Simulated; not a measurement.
# S2Cs3NaO6, r2SCAN: a self-consistent calculation at fixed positions

Program: an electronic-structure code (development build), plane waves with its own PAW datasets. The cell is a known structure type with other elements put in, then strained and with its atoms displaced. It was generated, and needn't be a real material.

## Input

Lengths are in Å, energies in eV and positions fractional. Keys for the starting density, mixing and convergence are left out.

```yaml
crystal:
  lattice:
    - [3.235157, 5.377603, -0.143307]
    - [-2.990496, 5.236348, 0.026367]
    - [-0.213938, -0.085129, 7.791022]
  atoms:
    - { symbol: S, position: [0.300034, 0.363002, 0.175376] }
    - { symbol: S, position: [0.653401, 0.68182, 0.761564] }
    - { symbol: Cs, position: [0.301285, 0.314048, 0.610913] }
    - { symbol: Cs, position: [0.640508, 0.692029, 0.353733] }
    - { symbol: Na, position: [0.007545, 0.983571, 0.523966] }
    - { symbol: O, position: [0.159197, 0.194058, 0.30472] }
    - { symbol: O, position: [0.597993, 0.221447, 0.290844] }
    - { symbol: O, position: [0.17747, 0.617417, 0.296844] }
    - { symbol: O, position: [0.401503, 0.845497, 0.703557] }
    - { symbol: O, position: [0.805867, 0.804213, 0.71164] }
    - { symbol: O, position: [0.818376, 0.394157, 0.691727] }
    - { symbol: Cs, position: [0.99723, 0.021778, 0.979335] }
kpoints:
  mp_grid: { grid: [4, 4, 3], shift: [0.5, 0.0, 0.0] }
magnetization:
  spin_polarized: false
scf:
  occupations: { method: fermi_dirac }
  lower_state_search: "off"
hamiltonian:
  pseudopotentials: { kind: paw }
  xc: r2scan
basis:
  ecutwfc: 500
```

## Result

- Free energy: -23770.9223 eV per cell, -1980.9102 eV per atom (its zero depends on the PAW datasets)
- Energy extrapolated to zero smearing: -23770.9222 eV per cell
- Valence electrons: 84
- k-points at the start of the run: 24
- Spin: not polarised

Electrons near each atom are the smooth valence density's integral over a sphere (radii in Å: S 1.32, Cs 1.40, Na 1.40, O 0.95). The spheres may overlap, only waves up to 11 Å⁻¹ are summed, and the values aren't ionic charges.

| Atom | Electrons |
|---|---|
| S 1 | 5.79 |
| S 2 | 8.25 |
| Cs 3 | 6.75 |
| Cs 4 | 6.72 |
| Na 5 | 8.17 |
| O 6 | 5.53 |
| O 7 | 5.56 |
| O 8 | 5.69 |
| O 9 | 6.02 |
| O 10 | 5.90 |
| O 11 | 5.77 |
| Cs 12 | 6.70 |

Long-wave Fourier components of the smooth valence density, as its integral over the cell times exp(-iG·r), in electrons:

| h k l | d, Å | Re | Im |
|---|---|---|---|
| 0 0 1 | 7.781 | -18.8 | 1.55 |
| 1 0 0 | 5.469 | 4.96 | -1.15 |
| 1 1 0 | 5.302 | -0.55 | -3.16 |
| 0 1 0 | 5.259 | 4.02 | 0.10 |
| 1 0 -1 | 4.601 | 12.4 | -0.67 |
| 0 1 1 | 4.431 | -11.7 | 3.35 |
| 1 1 -1 | 4.423 | -10.6 | 3.64 |
| 1 0 1 | 4.357 | -12.4 | 1.77 |
| 1 1 1 | 4.341 | 14.2 | -0.70 |
| 0 1 -1 | 4.287 | 10.9 | -5.11 |
| 0 0 2 | 3.890 | -19.8 | -3.14 |
| 1 0 -2 | 3.261 | 13.7 | -1.90 |
| 0 1 2 | 3.183 | 9.24 | -2.64 |
| 1 1 -2 | 3.167 | 12.1 | 0.89 |

This state isn't known to be the ground state.
